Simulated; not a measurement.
# ScH2, a composed functional: a self-consistent calculation at fixed positions

Program: an electronic-structure code (development build), plane waves with its own PAW datasets. The cell is strained, with displaced atoms. It was generated, and needn't be a real material.

## Input

Lengths are in Å, energies in eV and positions fractional. Keys for the starting density, mixing and convergence are left out.

```yaml
crystal:
  lattice:
    - [-0.005739, 2.44528, 2.464508]
    - [2.396625, -0.031297, 2.490066]
    - [2.365018, 2.439231, 0.00031]
  atoms:
    - { symbol: Sc, position: [0.037278, 0.982714, 0.014447] }
    - { symbol: H, position: [0.222106, 0.248336, 0.269986] }
    - { symbol: H, position: [0.752257, 0.732553, 0.715543] }
kpoints:
  mp_grid: { grid: [4, 4, 4], shift: [0, 0, 0] }
magnetization:
  spin_polarized: false
scf:
  occupations: { method: fermi_dirac }
hamiltonian:
  pseudopotentials: { kind: paw }
  xc:
    exchange: pbe
    correlation: pbe
    exx: { coeff: 0.338, omega: 0.182 }
basis:
  ecutwfc: 420
```

## Result

The hybrid ran on the mesh above. Its free energy and density were then corrected to a 6×6×6 mesh, by adding the change that a PBE run showed between the two meshes.

- Free energy: -2169.9320 eV per cell, -723.3107 eV per atom (its zero depends on the PAW datasets)
- Valence electrons: 13
- k-points at the start of the run: 36
- Spin: not polarised

Electrons near each atom are the smooth valence density's integral over a sphere (radii in Å: Sc 1.40, H 0.66). The spheres may overlap, only waves up to 11 Å⁻¹ are summed, and the values aren't ionic charges.

| Atom | Electrons |
|---|---|
| Sc 1 | 9.50 |
| H 2 | 0.70 |
| H 3 | 0.71 |

Long-wave Fourier components of the smooth valence density, as its integral over the cell times exp(-iG·r), in electrons:

| h k l | d, Å | Re | Im |
|---|---|---|---|
| 0 1 0 | 2.850 | 5.84 | 0.64 |
| 1 0 0 | 2.811 | 5.82 | -1.35 |
| 1 1 1 | 2.802 | 5.86 | -1.23 |
| 0 0 1 | 2.800 | 5.56 | -0.54 |
| 1 1 0 | 2.477 | 3.95 | -0.85 |
| 1 0 1 | 2.458 | 3.69 | -1.84 |
| 0 1 1 | 2.383 | 3.85 | -0.04 |
| 0 1 -1 | 1.754 | 4.02 | 0.66 |
| 2 1 1 | 1.736 | 3.68 | -1.21 |
| 1 2 1 | 1.726 | 3.94 | -0.16 |
| 1 -1 0 | 1.724 | 3.79 | -1.06 |
| 1 0 -1 | 1.708 | 3.85 | -0.43 |
| 1 1 2 | 1.698 | 3.66 | -0.78 |
| 1 2 0 | 1.498 | 2.39 | -0.05 |

This state isn't known to be the ground state.
